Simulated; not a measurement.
# Sb2CaC2O8Pt, r2SCAN: a self-consistent calculation at fixed positions

Program: an electronic-structure code (development build), plane waves with its own PAW datasets. The cell is a crystal's, with a point defect. It was generated, and needn't be a real material.

## Input

Lengths are in Å, energies in eV and positions fractional. Keys for the starting density, mixing and convergence are left out.

```yaml
crystal:
  lattice:
    - [0.013192, 3.850971, -0.040354]
    - [3.799319, 0.013188, 0.03806]
    - [1.796673, 2.048228, -11.221846]
  atoms:
    - { symbol: Sb, position: [0.68623, 0.689462, 0.615046] }
    - { symbol: Sb, position: [0.323929, 0.319322, 0.381792] }
    - { symbol: Ca, position: [0.498548, 0.494879, 0.003059] }
    - { symbol: C, position: [0.903846, 0.910975, 0.181448] }
    - { symbol: C, position: [0.084389, 0.092072, 0.819521] }
    - { symbol: O, position: [0.255778, 0.769715, 0.489819] }
    - { symbol: O, position: [0.737662, 0.2512, 0.506834] }
    - { symbol: O, position: [0.646335, 0.934327, 0.122233] }
    - { symbol: O, position: [0.233664, 0.934499, 0.124265] }
    - { symbol: O, position: [0.347221, 0.069556, 0.878645] }
    - { symbol: O, position: [0.780744, 0.048338, 0.875288] }
    - { symbol: O, position: [0.834067, 0.859573, 0.30186] }
    - { symbol: O, position: [0.145752, 0.136235, 0.695771] }
    - { symbol: Pt, position: [0.924313, 0.49184, 0.239986] }
kpoints:
  mp_grid: { grid: [5, 5, 2], shift: [0.5, 0.5, 0.0] }
magnetization:
  spin_polarized: false
scf:
  occupations: { method: fermi_dirac, width: 0.038 }
  lower_state_search: "off"
hamiltonian:
  pseudopotentials: { kind: paw }
  xc: r2scan
basis:
  ecutwfc: 500
```

## Result

- Free energy: -32389.4377 eV per cell, -2313.5313 eV per atom (its zero depends on the PAW datasets)
- Energy extrapolated to zero smearing: -32389.4190 eV per cell
- Valence electrons: 114
- k-points at the start of the run: 26
- Spin: not polarised

Electrons near each atom are the smooth valence density's integral over a sphere (radii in Å: Sb 1.40, Ca 1.40, C 1.06, O 0.95, Pt 1.40). The spheres may overlap, only waves up to 11 Å⁻¹ are summed, and the values aren't ionic charges.

| Atom | Electrons |
|---|---|
| Sb 1 | 12.70 |
| Sb 2 | 13.14 |
| Ca 3 | 8.44 |
| C 4 | 6.59 |
| C 5 | 5.78 |
| O 6 | 5.64 |
| O 7 | 5.66 |
| O 8 | 6.08 |
| O 9 | 6.08 |
| O 10 | 6.00 |
| O 11 | 6.14 |
| O 12 | 6.26 |
| O 13 | 5.80 |
| Pt 14 | 18.83 |

Long-wave Fourier components of the smooth valence density, as its integral over the cell times exp(-iG·r), in electrons:

| h k l | d, Å | Re | Im |
|---|---|---|---|
| 0 0 1 | 11.217 | -6.28 | -17.8 |
| 0 0 2 | 5.609 | -5.93 | -2.09 |
| 1 0 1 | 3.808 | -0.34 | -10.0 |
| 1 0 0 | 3.782 | 1.06 | 6.41 |
| 0 1 0 | 3.758 | 2.27 | -0.56 |
| 0 0 3 | 3.739 | -3.64 | 12.4 |
| 0 1 1 | 3.733 | 13.3 | 13.6 |
| 1 0 2 | 3.453 | -10.7 | -7.22 |
| 0 1 -1 | 3.414 | 8.36 | -12.9 |
| 1 0 -1 | 3.394 | -3.86 | 9.12 |
| 0 1 2 | 3.360 | 19.9 | 1.96 |
| 1 0 3 | 2.953 | -32.0 | 8.84 |
| 0 1 -2 | 2.928 | -20.1 | -0.68 |
| 1 0 -2 | 2.892 | -34.5 | -3.73 |

This state isn't known to be the ground state.
